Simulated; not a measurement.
# Fe2K2S4, r2SCAN: a self-consistent calculation at fixed positions

Program: an electronic-structure code (development build), plane waves with its own PAW datasets. The cell matches entry 1008695 of the Crystallography Open Database, at 1.034 times its volume per atom.

## Input

Lengths are in Å, energies in eV and positions fractional. Keys for the starting density, mixing and convergence are left out.

```yaml
crystal:
  lattice:
    - [3.58054104, 5.72775338, 0.0]
    - [3.58054104, -5.72775338, 0.0]
    - [2.15223784, 0.0, -5.02154449]
  atoms:
    - { symbol: Fe, position: [0.002, 0.998, 0.75] }
    - { symbol: Fe, position: [0.998, 0.002, 0.25] }
    - { symbol: K, position: [0.359, 0.641, 0.75] }
    - { symbol: K, position: [0.641, 0.359, 0.25] }
    - { symbol: S, position: [0.295, 0.077, 0.877] }
    - { symbol: S, position: [0.923, 0.705, 0.623] }
    - { symbol: S, position: [0.705, 0.923, 0.123] }
    - { symbol: S, position: [0.077, 0.295, 0.377] }
kpoints:
  mp_grid: { grid: [3, 3, 4], shift: [0.5, 0.5, 0.5] }
magnetization:
  spin_polarized: true
scf:
  occupations: { method: fermi_dirac }
hamiltonian:
  pseudopotentials: { kind: paw }
  xc: r2scan
basis:
  ecutwfc: 500
```

## Result

- Free energy: -15687.9529 eV per cell, -1960.9941 eV per atom (its zero depends on the PAW datasets)
- Energy extrapolated to zero smearing: -15687.9522 eV per cell
- Valence electrons: 74
- k-points at the start of the run: 18 (the crystal's symmetry wasn't imposed)
- Spin: collinear
- Total spin moment of the cell: about 0.0 μB

Electrons near each atom are the smooth valence density's integral over a sphere (radii in Å: Fe 1.40, K 1.40, S 1.32). The spheres may overlap, only waves up to 11 Å⁻¹ are summed, and the values aren't ionic charges. The spin moments are the program's own, from other spheres that don't overlap.

| Atom | Electrons | Spin moment, μB |
|---|---|---|
| Fe 1 | 15.95 | -3.16 |
| Fe 2 | 15.95 | 3.16 |
| K 3 | 7.81 | 0.00 |
| K 4 | 7.81 | 0.00 |
| S 5 | 5.46 | -0.04 |
| S 6 | 5.46 | -0.04 |
| S 7 | 5.46 | 0.04 |
| S 8 | 5.46 | 0.04 |

Long-wave Fourier components of the smooth valence density, as its integral over the cell times exp(-iG·r), in electrons:

| h k l | d, Å | Re | Im |
|---|---|---|---|
| 1 -1 0 | 5.728 | 29.5 | 0.00 |
| 0 1 0 | 5.707 | 25.2 | 0.00 |
| 1 0 0 | 5.707 | 25.2 | 0.00 |
| 0 1 1 | 4.636 | -6.43 | 0.00 |
| 1 0 1 | 4.636 | 6.43 | 0.00 |
| 1 -1 1 | 3.776 | -1.06 | 0.00 |
| 1 -1 -1 | 3.776 | 1.06 | 0.00 |
| 1 -2 0 | 3.303 | 31.0 | 0.00 |
| 2 -1 0 | 3.303 | 31.0 | 0.00 |
| 1 1 0 | 3.291 | 26.2 | 0.00 |
| 0 1 -1 | 3.258 | 15.8 | 0.00 |
| 1 0 -1 | 3.258 | -15.8 | 0.00 |
| 1 -2 -1 | 3.050 | -2.01 | 0.00 |
| 2 -1 1 | 3.050 | 2.01 | 0.00 |

This state isn't known to be the ground state.
